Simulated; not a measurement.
# K2InNaF6, PBE: a self-consistent calculation at fixed positions

Program: an electronic-structure code (development build), plane waves with its own PAW datasets. The cell is a known structure type with other elements put in, then strained and with its atoms displaced. It was generated, and needn't be a real material.

## Input

Lengths are in Å, energies in eV and positions fractional. Keys for the starting density, mixing and convergence are left out.

```yaml
crystal:
  lattice:
    - [0.008172, 4.1417, 4.146013]
    - [4.189092, -0.019207, 4.173392]
    - [4.205155, 4.185142, -0.03527]
  atoms:
    - { symbol: K, position: [0.263426, 0.242268, 0.259694] }
    - { symbol: K, position: [0.750122, 0.740112, 0.750636] }
    - { symbol: In, position: [0.002382, 0.990872, 0.997792] }
    - { symbol: Na, position: [0.481792, 0.497226, 0.537284] }
    - { symbol: F, position: [0.785692, 0.230177, 0.206235] }
    - { symbol: F, position: [0.186511, 0.789102, 0.255685] }
    - { symbol: F, position: [0.243776, 0.755945, 0.776702] }
    - { symbol: F, position: [0.765025, 0.225198, 0.76901] }
    - { symbol: F, position: [0.192251, 0.250525, 0.786627] }
    - { symbol: F, position: [0.761769, 0.77556, 0.238546] }
kpoints:
  mp_grid: { grid: [4, 4, 4], shift: [0.5, 0.0, 0.0] }
magnetization:
  spin_polarized: false
scf:
  occupations: { method: fermi_dirac }
  lower_state_search: "off"
hamiltonian:
  pseudopotentials: { kind: paw }
  xc: pbe
basis:
  ecutwfc: 420
```

## Result

- Free energy: -15017.9506 eV per cell, -1501.7951 eV per atom (its zero depends on the PAW datasets)
- Energy extrapolated to zero smearing: -15017.9506 eV per cell
- Valence electrons: 82
- k-points at the start of the run: 32
- Spin: not polarised

Electrons near each atom are the smooth valence density's integral over a sphere (radii in Å: K 1.40, In 1.40, Na 1.40, F 0.96). The spheres may overlap, only waves up to 11 Å⁻¹ are summed, and the values aren't ionic charges.

| Atom | Electrons |
|---|---|
| K 1 | 7.81 |
| K 2 | 7.82 |
| In 3 | 13.09 |
| Na 4 | 8.53 |
| F 5 | 6.80 |
| F 6 | 6.81 |
| F 7 | 6.79 |
| F 8 | 6.78 |
| F 9 | 6.80 |
| F 10 | 6.79 |

Long-wave Fourier components of the smooth valence density, as its integral over the cell times exp(-iG·r), in electrons:

| h k l | d, Å | Re | Im |
|---|---|---|---|
| 0 0 1 | 4.864 | 7.45 | 1.87 |
| 0 1 0 | 4.840 | 6.81 | 0.25 |
| 1 1 1 | 4.810 | 8.57 | 1.32 |
| 1 0 0 | 4.797 | 9.36 | -0.23 |
| 0 1 1 | 4.193 | 16.6 | -5.96 |
| 1 1 0 | 4.177 | 17.0 | 1.19 |
| 1 0 1 | 4.173 | 17.1 | -0.51 |
| 0 1 -1 | 2.974 | 13.4 | 2.43 |
| 1 1 2 | 2.966 | 13.5 | -3.31 |
| 1 0 -1 | 2.962 | 13.9 | 3.64 |
| 1 2 1 | 2.957 | 13.5 | 1.03 |
| 1 -1 0 | 2.949 | 14.1 | 1.09 |
| 2 1 1 | 2.930 | 14.4 | -4.38 |
| 0 1 2 | 2.535 | -2.49 | 2.23 |

This state isn't known to be the ground state.
